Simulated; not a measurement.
# Cs2SnCl6, r2SCAN: a self-consistent calculation at fixed positions

Program: an electronic-structure code (development build), plane waves with its own PAW datasets. The cell is strained, with displaced atoms. It was generated, and needn't be a real material.

## Input

Lengths are in Å, energies in eV and positions fractional. Keys for the starting density, mixing and convergence are left out.

```yaml
crystal:
  lattice:
    - [0.057189, 5.309427, 5.390167]
    - [5.002204, 0.130552, 5.316804]
    - [5.104751, 5.338611, 0.028005]
  atoms:
    - { symbol: Cs, position: [0.269033, 0.234514, 0.214285] }
    - { symbol: Cs, position: [0.733542, 0.773345, 0.735928] }
    - { symbol: Sn, position: [0.023702, 0.022861, 0.950275] }
    - { symbol: Cl, position: [0.750143, 0.230092, 0.248888] }
    - { symbol: Cl, position: [0.225015, 0.751081, 0.27983] }
    - { symbol: Cl, position: [0.231993, 0.768314, 0.751568] }
    - { symbol: Cl, position: [0.741164, 0.249518, 0.795024] }
    - { symbol: Cl, position: [0.223889, 0.234725, 0.784767] }
    - { symbol: Cl, position: [0.801901, 0.7951, 0.217084] }
kpoints:
  mp_grid: { grid: [3, 3, 3], shift: [0.5, 0.5, 0.0] }
magnetization:
  spin_polarized: false
scf:
  occupations: { method: fermi_dirac }
  lower_state_search: "off"
hamiltonian:
  pseudopotentials: { kind: paw }
  xc: r2scan
basis:
  ecutwfc: 500
```

## Result

- Free energy: -23926.4020 eV per cell, -2658.4891 eV per atom (its zero depends on the PAW datasets)
- Energy extrapolated to zero smearing: -23926.4020 eV per cell
- Valence electrons: 74
- k-points at the start of the run: 14
- Spin: not polarised

Electrons near each atom are the smooth valence density's integral over a sphere (radii in Å: Cs 1.40, Sn 1.40, Cl 1.28). The spheres may overlap, only waves up to 11 Å⁻¹ are summed, and the values aren't ionic charges.

| Atom | Electrons |
|---|---|
| Cs 1 | 6.69 |
| Cs 2 | 6.68 |
| Sn 3 | 12.42 |
| Cl 4 | 6.22 |
| Cl 5 | 6.19 |
| Cl 6 | 6.29 |
| Cl 7 | 6.29 |
| Cl 8 | 6.33 |
| Cl 9 | 6.27 |

Long-wave Fourier components of the smooth valence density, as the integral over the cell of the density times exp(-iG·r), in electrons:

| h k l | d, Å | Re | Im |
|---|---|---|---|
| 1 1 1 | 6.090 | 15.2 | -0.59 |
| 0 0 1 | 6.051 | 15.2 | 3.17 |
| 1 0 0 | 5.997 | 14.2 | -1.71 |
| 0 1 0 | 5.889 | 16.7 | -1.78 |
| 1 1 0 | 5.339 | 11.2 | 0.86 |
| 1 0 1 | 5.256 | 10.4 | 1.15 |
| 0 1 1 | 5.023 | 10.2 | -3.36 |
| 2 1 1 | 3.782 | 10.0 | 3.18 |
| 0 1 -1 | 3.710 | 8.61 | -6.99 |
| 1 1 2 | 3.689 | 8.29 | 6.45 |
| 1 0 -1 | 3.675 | 8.00 | -2.42 |
| 1 2 1 | 3.642 | 9.47 | 0.14 |
| 1 -1 0 | 3.576 | 8.36 | -1.20 |
| 2 2 1 | 3.214 | 6.36 | -0.46 |

This state isn't known to be the ground state.
